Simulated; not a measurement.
# AgCrSe2, PBE with spin-orbit coupling: a self-consistent calculation at fixed positions

Program: an electronic-structure code (development build), plane waves with its own PAW datasets. The cell is strained, with displaced atoms. It was generated, and needn't be a real material.

## Input

Lengths are in Å, energies in eV and positions fractional. Keys for the starting density, mixing and convergence are left out.

```yaml
crystal:
  lattice:
    - [1.888195, 3.236789, -0.001258]
    - [-1.890744, 3.238261, -0.02143]
    - [-1.851583, 1.055029, 7.092659]
  atoms:
    - { symbol: Ag, position: [0.168592, 0.671163, 0.432286] }
    - { symbol: Cr, position: [0.972174, 0.031357, 0.99655], spin: 3, spin_axis: [-0.25001, 0.14246, 0.9577] }
    - { symbol: Se, position: [0.277, 0.461036, 0.808067] }
    - { symbol: Se, position: [0.759729, 0.532331, 0.181188] }
kpoints:
  mp_grid: { grid: [6, 6, 3], shift: [0.5, 0.5, 0.0] }
magnetization:
  noncollinear: true
  spin_orbit: true
scf:
  occupations: { method: fermi_dirac, width: 0.1264 }
hamiltonian:
  pseudopotentials: { kind: paw_fr }
  xc: pbe
basis:
  ecutwfc: 420
```

## Result

- Free energy: -21910.5191 eV per cell, -5477.6298 eV per atom (its zero depends on the PAW datasets)
- Energy extrapolated to zero smearing: -21910.5086 eV per cell
- Valence electrons: 65
- k-points at the start of the run: 108
- Spin: spinor wavefunctions
- Total spin moment of the cell: about (-0.2, 0.2, 3.0) μB

Electrons near each atom are the smooth valence density's integral over a sphere (radii in Å: Ag 1.40, Cr 1.40, Se 1.40). The spheres may overlap, only waves up to 11 Å⁻¹ are summed, and the values aren't ionic charges. The spin moments are the program's own, under a smooth weight round each atom that overlaps its neighbours', so an atom can show some of a neighbour's spin and they needn't add up to the total.

| Atom | Electrons | Spin moment (x, y, z), μB |
|---|---|---|
| Ag 1 | 17.91 | 0.00, 0.00, 0.01 |
| Cr 2 | 13.31 | -0.23, 0.16, 2.67 |
| Se 3 | 15.08 | 0.00, 0.00, -0.04 |
| Se 4 | 15.17 | 0.00, 0.00, 0.01 |

Long-wave Fourier components of the smooth valence density, as its integral over the cell times exp(-iG·r), in electrons:

| h k l | d, Å | Re | Im |
|---|---|---|---|
| 0 0 1 | 7.106 | 8.36 | -6.51 |
| 0 0 2 | 3.553 | 2.81 | 9.88 |
| 1 0 0 | 3.228 | 14.9 | -9.71 |
| 0 1 1 | 3.221 | 16.2 | -9.93 |
| 1 1 0 | 3.204 | 13.0 | 11.3 |
| 0 1 0 | 3.133 | -18.6 | 9.09 |
| 1 0 -1 | 3.115 | -12.4 | 17.5 |
| 1 1 1 | 3.092 | -13.8 | -11.5 |
| 1 0 1 | 2.790 | 17.6 | 7.32 |
| 1 1 -1 | 2.776 | 16.1 | -9.14 |
| 0 1 2 | 2.768 | 14.4 | 2.79 |
| 0 1 -1 | 2.608 | -2.45 | -13.0 |
| 1 0 -2 | 2.584 | -8.44 | -7.02 |
| 1 1 2 | 2.570 | -6.25 | 11.2 |

This state isn't known to be the ground state.
